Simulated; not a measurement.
# Sc2PdO3, PBE: a self-consistent calculation at fixed positions

Program: an electronic-structure code (development build), plane waves with its own PAW datasets. The cell is disordered. It was generated, and needn't be a real material.

## Input

Lengths are in Å, energies in eV and positions fractional. Keys for the starting density, mixing and convergence are left out.

```yaml
crystal:
  lattice:
    - [4.877503, -0.23985, 0.073305]
    - [-0.668559, 3.95714, 0.385777]
    - [0.818101, 0.316375, 4.316912]
  atoms:
    - { symbol: Sc, position: [0.098328, 0.141758, 0.147075] }
    - { symbol: Sc, position: [0.900737, 0.641461, 0.745439] }
    - { symbol: Pd, position: [0.523613, 0.04393, 0.67538], spin: 1, spin_axis: [0.18572, 0.07182, 0.97998] }
    - { symbol: O, position: [0.605305, 0.272046, 0.192791] }
    - { symbol: O, position: [0.374792, 0.652109, 0.24174] }
    - { symbol: O, position: [0.242161, 0.350724, 0.572007] }
kpoints:
  mp_grid: { grid: [4, 5, 4], shift: [0.0, 0.0, 0.5] }
magnetization:
  noncollinear: true
  spin_orbit: false
scf:
  occupations: { method: gaussian, width: 0.1548 }
hamiltonian:
  pseudopotentials: { kind: paw }
  xc: pbe
basis:
  ecutwfc: 420
```

## Result

- Free energy: -12943.1602 eV per cell, -2157.1934 eV per atom (its zero depends on the PAW datasets)
- Energy extrapolated to zero smearing: -12943.1467 eV per cell
- Valence electrons: 58
- k-points at the start of the run: 40
- Spin: spinor wavefunctions, with every site's spin moment under 0.01 μB

Electrons near each atom are the smooth valence density's integral over a sphere (radii in Å: Sc 1.40, Pd 1.40, O 0.95). The spheres may overlap, only waves up to 11 Å⁻¹ are summed, and the values aren't ionic charges.

| Atom | Electrons |
|---|---|
| Sc 1 | 9.50 |
| Sc 2 | 9.54 |
| Pd 3 | 17.33 |
| O 4 | 5.50 |
| O 5 | 5.43 |
| O 6 | 5.58 |

Long-wave Fourier components of the smooth valence density, as its integral over the cell times exp(-iG·r), in electrons:

| h k l | d, Å | Re | Im |
|---|---|---|---|
| 1 0 0 | 4.642 | -8.86 | -3.46 |
| 0 0 1 | 4.246 | -4.36 | 6.65 |
| 0 1 0 | 3.873 | 6.67 | -8.69 |
| 1 0 1 | 3.574 | -0.37 | -1.63 |
| 1 -1 0 | 3.415 | -5.95 | -3.07 |
| 0 1 1 | 3.164 | -5.78 | 5.14 |
| 1 0 -1 | 2.823 | 12.5 | 4.09 |
| 1 -1 1 | 2.674 | 11.9 | -11.7 |
| 1 1 0 | 2.669 | -11.2 | 4.40 |
| 1 -1 -1 | 2.649 | -3.17 | 8.20 |
| 0 1 -1 | 2.632 | 3.73 | -4.20 |
| 1 1 1 | 2.582 | 0.09 | -28.0 |
| 2 0 0 | 2.321 | 8.98 | -3.08 |
| 2 0 1 | 2.271 | -5.06 | 3.16 |

This state isn't known to be the ground state.
